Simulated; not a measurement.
# Ti2Yb4As4, PBE +U: a self-consistent calculation at fixed positions

Program: an electronic-structure code (development build), plane waves with its own PAW datasets. The cell is a known structure type with other elements put in, at an estimated volume. It was generated, and needn't be a real material.

## Input

Lengths are in Å, energies in eV and positions fractional. Keys for the starting density, mixing and convergence are left out.

```yaml
crystal:
  lattice:
    - [4.057164, 0.0, 0.0]
    - [-2.028582, 3.51361, 0.0]
    - [0.0, 0.0, 13.651703]
  atoms:
    - { symbol: Ti, position: [0.0, 0.0, 0.25], spin: 1.0 }
    - { symbol: Ti, position: [0.0, 0.0, 0.75], spin: 1.0 }
    - { symbol: Yb, position: [0.3333, 0.6667, 0.61764], spin: 1.0 }
    - { symbol: Yb, position: [0.6666, 0.3333, 0.11764], spin: 1.0 }
    - { symbol: Yb, position: [0.3333, 0.6667, 0.88236], spin: 1.0 }
    - { symbol: Yb, position: [0.6667, 0.3334, 0.38236], spin: 1.0 }
    - { symbol: As, position: [0.0, 0.0, 0.0] }
    - { symbol: As, position: [0.0, 0.0, 0.5] }
    - { symbol: As, position: [0.3333, 0.6667, 0.25] }
    - { symbol: As, position: [0.6666, 0.3333, 0.75] }
kpoints:
  mp_grid: { grid: [5, 5, 2], shift: [0.0, 0.0, 0.5] }
magnetization:
  spin_polarized: true
scf:
  occupations: { method: fermi_dirac, width: 0.0625 }
hamiltonian:
  pseudopotentials: { kind: paw }
  xc: pbe
  hubbard:
    sites:
      - { species: Ti, l: d, u_eff: 4.05 }
      - { species: Yb, l: f, u_eff: 5.07 }
    projectors: all-electron-ortho-atomic
basis:
  ecutwfc: 420
```

## Result

- Free energy: -79600.3563 eV per cell, -7960.0356 eV per atom (its zero depends on the PAW datasets)
- Energy extrapolated to zero smearing: -79600.3334 eV per cell
- Valence electrons: 180
- k-points at the start of the run: 25
- Spin: collinear
- Total spin moment of the cell: about 4.0 μB

Electrons near each atom are the smooth valence density's integral over a sphere (radii in Å: Ti 1.40, Yb 1.40, As 1.40). The spheres may overlap, only waves up to 11 Å⁻¹ are summed, and the values aren't ionic charges. The spin moments are the program's own, from other spheres that don't overlap.

| Atom | Electrons | Spin moment, μB |
|---|---|---|
| Ti 1 | 11.41 | 1.38 |
| Ti 2 | 11.41 | 1.38 |
| Yb 3 | 22.30 | 0.02 |
| Yb 4 | 22.30 | 0.02 |
| Yb 5 | 22.30 | 0.02 |
| Yb 6 | 22.30 | 0.02 |
| As 7 | 14.25 | -0.05 |
| As 8 | 14.25 | -0.05 |
| As 9 | 14.72 | -0.08 |
| As 10 | 14.72 | -0.08 |

Long-wave Fourier components of the smooth valence density, as its integral over the cell times exp(-iG·r), in electrons:

| h k l | d, Å | Re | Im |
|---|---|---|---|
| 0 0 2 | 6.826 | -13.0 | 0.00 |
| 0 1 0 | 3.514 | -8.42 | 0.01 |
| 1 0 0 | 3.514 | -8.43 | -0.01 |
| 1 -1 0 | 3.514 | -8.44 | -0.01 |
| 0 0 4 | 3.413 | -9.45 | 0.00 |
| 0 1 1 | 3.403 | -22.4 | 0.00 |
| 0 1 -1 | 3.403 | 22.4 | -0.01 |
| 1 0 1 | 3.403 | 22.4 | 0.00 |
| 1 0 -1 | 3.403 | -22.4 | 0.00 |
| 1 -1 1 | 3.403 | -22.4 | -0.01 |
| 1 -1 -1 | 3.403 | 22.4 | 0.01 |
| 0 1 2 | 3.124 | 12.9 | -0.01 |
| 0 1 -2 | 3.124 | 12.9 | 0.01 |
| 1 0 2 | 3.124 | 12.9 | 0.01 |

This state isn't known to be the ground state.
